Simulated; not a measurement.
# Hg5Na6S2, r2SCAN: a self-consistent calculation at fixed positions

Program: an electronic-structure code (development build), plane waves with its own PAW datasets. The cell is a known structure type with other elements put in, at an estimated volume. It was generated, and needn't be a real material.

## Input

Lengths are in Å, energies in eV and positions fractional. Keys for the starting density, mixing and convergence are left out.

```yaml
crystal:
  lattice:
    - [0.0, 3.911678, 0.0]
    - [6.320221, -1.955839, 0.0]
    - [1.794338, 0.0, -12.703001]
  atoms:
    - { symbol: Hg, position: [0.0, 0.0, 0.0] }
    - { symbol: Na, position: [0.3637, 0.7274, 0.936] }
    - { symbol: Na, position: [0.6363, 0.2726, 0.064] }
    - { symbol: Na, position: [0.1185, 0.237, 0.7957] }
    - { symbol: Na, position: [0.8815, 0.763, 0.2043] }
    - { symbol: Hg, position: [0.1266, 0.2532, 0.5367] }
    - { symbol: Hg, position: [0.8734, 0.7468, 0.4633] }
    - { symbol: Hg, position: [0.2164, 0.4328, 0.2394] }
    - { symbol: Hg, position: [0.7836, 0.5672, 0.7606] }
    - { symbol: S, position: [0.2803, 0.5606, 0.4057] }
    - { symbol: S, position: [0.7197, 0.4394, 0.5943] }
    - { symbol: Na, position: [0.4266, 0.8532, 0.6435] }
    - { symbol: Na, position: [0.5734, 0.1468, 0.3565] }
kpoints:
  mp_grid: { grid: [5, 3, 2], shift: [0.5, 0.5, 0.0] }
magnetization:
  spin_polarized: false
scf:
  occupations: { method: fermi_dirac }
  lower_state_search: "off"
hamiltonian:
  pseudopotentials: { kind: paw }
  xc: r2scan
basis:
  ecutwfc: 500
```

## Result

- Free energy: -79882.6066 eV per cell, -6144.8159 eV per atom (its zero depends on the PAW datasets)
- Energy extrapolated to zero smearing: -79882.5506 eV per cell
- Valence electrons: 166
- k-points at the start of the run: 16
- Spin: not polarised

Electrons near each atom are the smooth valence density's integral over a sphere (radii in Å: Hg 1.40, Na 1.40, S 1.32). The spheres may overlap, only waves up to 11 Å⁻¹ are summed, and the values aren't ionic charges.

| Atom | Electrons |
|---|---|
| Hg 1 | 18.65 |
| Na 2 | 8.30 |
| Na 3 | 8.30 |
| Na 4 | 8.32 |
| Na 5 | 8.32 |
| Hg 6 | 18.82 |
| Hg 7 | 18.82 |
| Hg 8 | 18.72 |
| Hg 9 | 18.72 |
| S 10 | 5.64 |
| S 11 | 5.64 |
| Na 12 | 8.27 |
| Na 13 | 8.27 |

Long-wave Fourier components of the smooth valence density, as its integral over the cell times exp(-iG·r), in electrons:

| h k l | d, Å | Re | Im |
|---|---|---|---|
| 0 0 1 | 12.703 | -15.1 | 0.00 |
| 0 0 2 | 6.351 | 12.0 | 0.00 |
| 0 1 0 | 6.258 | -15.7 | 0.00 |
| 0 1 1 | 5.954 | 10.4 | 0.00 |
| 0 1 -1 | 5.326 | 20.2 | 0.00 |
| 0 1 2 | 4.806 | 27.9 | 0.00 |
| 0 0 3 | 4.234 | -5.74 | 0.00 |
| 0 1 -2 | 4.175 | 45.2 | 0.00 |
| 0 1 3 | 3.760 | 31.2 | 0.00 |
| 1 0 0 | 3.734 | 28.2 | 0.00 |
| 1 -1 0 | 3.734 | 28.2 | 0.00 |
| 1 0 1 | 3.623 | -10.2 | 0.00 |
| 1 -1 -1 | 3.623 | -10.2 | 0.00 |
| 1 0 -1 | 3.542 | 6.86 | 0.00 |

This state isn't known to be the ground state.
